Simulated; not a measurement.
# GeS2La2, r2SCAN: a self-consistent calculation at fixed positions

Program: an electronic-structure code (development build), plane waves with its own PAW datasets. The cell is a known structure type with other elements put in, then strained and with its atoms displaced. It was generated, and needn't be a real material.

## Input

Lengths are in Å, energies in eV and positions fractional. Keys for the starting density, mixing and convergence are left out.

```yaml
crystal:
  lattice:
    - [3.998167, 0.051469, 0.084111]
    - [-1.95451, 3.623773, -0.003345]
    - [0.205373, 0.10914, 10.372845]
  atoms:
    - { symbol: Ge, position: [0.990912, 0.996348, 0.494884] }
    - { symbol: S, position: [0.316155, 0.656264, 0.845425] }
    - { symbol: S, position: [0.670744, 0.313425, 0.159133] }
    - { symbol: La, position: [0.377255, 0.688941, 0.346834] }
    - { symbol: La, position: [0.655022, 0.326387, 0.648227] }
kpoints:
  mp_grid: { grid: [5, 5, 2], shift: [0.0, 0.0, 0.0] }
magnetization:
  spin_polarized: false
scf:
  occupations: { method: cold, width: 0.0262 }
  lower_state_search: "off"
hamiltonian:
  pseudopotentials: { kind: paw }
  xc: r2scan
basis:
  ecutwfc: 500
```

## Result

- Free energy: -18646.8389 eV per cell, -3729.3678 eV per atom (its zero depends on the PAW datasets)
- Energy extrapolated to zero smearing: -18646.8383 eV per cell
- Valence electrons: 48
- k-points at the start of the run: 26
- Spin: not polarised

Electrons near each atom are the smooth valence density's integral over a sphere (radii in Å: Ge 1.40, S 1.32, La 1.40). The spheres may overlap, only waves up to 11 Å⁻¹ are summed, and the values aren't ionic charges.

| Atom | Electrons |
|---|---|
| Ge 1 | 13.40 |
| S 2 | 5.02 |
| S 3 | 5.06 |
| La 4 | 8.27 |
| La 5 | 8.22 |

Long-wave Fourier components of the smooth valence density, as its integral over the cell times exp(-iG·r), in electrons:

| h k l | d, Å | Re | Im |
|---|---|---|---|
| 0 0 1 | 10.365 | -18.7 | -0.71 |
| 0 0 2 | 5.182 | 3.99 | 0.76 |
| 0 1 0 | 3.648 | 3.17 | 0.16 |
| 1 0 0 | 3.541 | 1.17 | 1.18 |
| 1 -1 0 | 3.468 | 2.61 | 0.81 |
| 0 1 1 | 3.463 | -7.26 | -1.44 |
| 0 0 3 | 3.455 | -7.47 | -0.30 |
| 0 1 -1 | 3.419 | -12.1 | 0.72 |
| 1 0 1 | 3.398 | -9.49 | -0.64 |
| 1 -1 1 | 3.315 | -7.17 | -0.63 |
| 1 0 -1 | 3.305 | -7.10 | -1.68 |
| 1 -1 -1 | 3.264 | -12.4 | 0.15 |
| 0 1 2 | 3.012 | 0.80 | 0.76 |
| 1 0 2 | 2.988 | 22.2 | 0.76 |

This state isn't known to be the ground state.
